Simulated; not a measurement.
# O2Ag4, r2SCAN: a self-consistent calculation at fixed positions

Program: an electronic-structure code (development build), plane waves with its own PAW datasets. The cell matches entry 4318188 of the Crystallography Open Database, at 1.050 times its volume per atom.

## Input

Lengths are in Å, energies in eV and positions fractional. Keys for the starting density, mixing and convergence are left out.

```yaml
crystal:
  lattice:
    - [4.808772, 0.0, 0.0]
    - [0.0, 4.808772, 0.0]
    - [0.0, 0.0, 4.808772]
  atoms:
    - { symbol: O, position: [0.0, 0.0, 0.0], spin: 0.1667 }
    - { symbol: O, position: [0.5, 0.5, 0.5], spin: 0.1667 }
    - { symbol: Ag, position: [0.25, 0.25, 0.25], spin: 0.1667 }
    - { symbol: Ag, position: [0.75, 0.75, 0.25], spin: 0.1667 }
    - { symbol: Ag, position: [0.25, 0.75, 0.75], spin: 0.1667 }
    - { symbol: Ag, position: [0.75, 0.25, 0.75], spin: 0.1667 }
kpoints:
  mp_grid: { grid: [4, 4, 4], shift: [0.5, 0.5, 0.5] }
magnetization:
  spin_polarized: true
scf:
  occupations: { method: fermi_dirac, width: 0.0276 }
hamiltonian:
  pseudopotentials: { kind: paw }
  xc: r2scan
basis:
  ecutwfc: 500
total_charge: -1.0
```

## Result

- Free energy: -31537.4076 eV per cell, -5256.2346 eV per atom (its zero depends on the PAW datasets)
- Energy extrapolated to zero smearing: -31537.4073 eV per cell
- Valence electrons: 89
- k-points at the start of the run: 4
- Spin: collinear, with every site's spin moment under 0.01 μB

Electrons near each atom are the smooth valence density's integral over a sphere (radii in Å: O 0.95, Ag 1.40). The spheres may overlap, only waves up to 11 Å⁻¹ are summed, and the values aren't ionic charges.

| Atom | Electrons |
|---|---|
| O 1 | 5.71 |
| O 2 | 5.71 |
| Ag 3 | 18.19 |
| Ag 4 | 18.19 |
| Ag 5 | 18.19 |
| Ag 6 | 18.19 |

Long-wave Fourier components of the smooth valence density, as its integral over the cell times exp(-iG·r), in electrons:

| h k l | d, Å | Re | Im |
|---|---|---|---|
| 0 1 1 | 3.400 | 9.54 | 0.00 |
| 0 1 -1 | 3.400 | 9.54 | 0.00 |
| 1 0 1 | 3.400 | 9.54 | 0.00 |
| 1 0 -1 | 3.400 | 9.54 | 0.00 |
| 1 1 0 | 3.400 | 9.54 | 0.00 |
| 1 -1 0 | 3.400 | 9.54 | 0.00 |
| 1 1 1 | 2.776 | 0.00 | 47.7 |
| 1 1 -1 | 2.776 | 0.00 | -47.7 |
| 1 -1 1 | 2.776 | 0.00 | -47.7 |
| 1 -1 -1 | 2.776 | 0.00 | 47.7 |
| 0 0 2 | 2.404 | -34.5 | 0.00 |
| 0 2 0 | 2.404 | -34.5 | 0.00 |
| 2 0 0 | 2.404 | -34.5 | 0.00 |
| 1 1 2 | 1.963 | 5.89 | 0.00 |

This state isn't known to be the ground state.
